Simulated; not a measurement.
# Rh3Hf, PBE: a self-consistent calculation at fixed positions

Program: an electronic-structure code (development build), plane waves with its own PAW datasets. The cell is strained, with displaced atoms. It was generated, and needn't be a real material.

## Input

Lengths are in Å, energies in eV and positions fractional. Keys for the starting density, mixing and convergence are left out.

```yaml
crystal:
  lattice:
    - [3.901153, -0.022941, 0.013917]
    - [-0.022941, 3.896668, 0.037837]
    - [0.013917, 0.037837, 3.943936]
  atoms:
    - { symbol: Rh, position: [0.009034, 0.487017, 0.530813] }
    - { symbol: Rh, position: [0.508441, 0.996937, 0.511314] }
    - { symbol: Rh, position: [0.465009, 0.511938, 0.988228] }
    - { symbol: Hf, position: [0.054433, 0.999437, 0.953008] }
kpoints:
  mp_grid: { grid: [5, 5, 5], shift: [0.5, 0.5, 0.0] }
magnetization:
  spin_polarized: false
scf:
  occupations: { method: fermi_dirac }
  lower_state_search: "off"
hamiltonian:
  pseudopotentials: { kind: paw }
  xc: pbe
basis:
  ecutwfc: 420
```

## Result

- Free energy: -34931.9640 eV per cell, -8732.9910 eV per atom (its zero depends on the PAW datasets)
- Energy extrapolated to zero smearing: -34931.9106 eV per cell
- Valence electrons: 77
- k-points at the start of the run: 63
- Spin: not polarised

Electrons near each atom are the smooth valence density's integral over a sphere (radii in Å: Rh 1.40, Hf 1.40). The spheres may overlap, only waves up to 11 Å⁻¹ are summed, and the values aren't ionic charges.

| Atom | Electrons |
|---|---|
| Rh 1 | 16.54 |
| Rh 2 | 16.52 |
| Rh 3 | 16.57 |
| Hf 4 | 24.49 |

Long-wave Fourier components of the smooth valence density, as its integral over the cell times exp(-iG·r), in electrons:

| h k l | d, Å | Re | Im |
|---|---|---|---|
| 0 0 1 | 3.943 | 6.70 | 10.3 |
| 1 0 0 | 3.901 | 6.45 | -9.65 |
| 0 1 0 | 3.896 | 7.39 | 0.23 |
| 0 1 1 | 2.799 | 5.72 | 4.33 |
| 1 0 1 | 2.783 | 7.15 | -2.44 |
| 1 -1 0 | 2.773 | 5.20 | -0.59 |
| 1 0 -1 | 2.763 | 3.45 | -12.5 |
| 0 1 -1 | 2.745 | 5.54 | -1.46 |
| 1 1 0 | 2.740 | 5.43 | -3.94 |
| 1 -1 -1 | 2.278 | 34.9 | -6.12 |
| 1 1 1 | 2.270 | 37.4 | -1.04 |
| 1 -1 1 | 2.259 | 36.4 | -1.55 |
| 1 1 -1 | 2.231 | 34.1 | -5.53 |
| 0 0 2 | 1.972 | 28.8 | 4.21 |

This state isn't known to be the ground state.
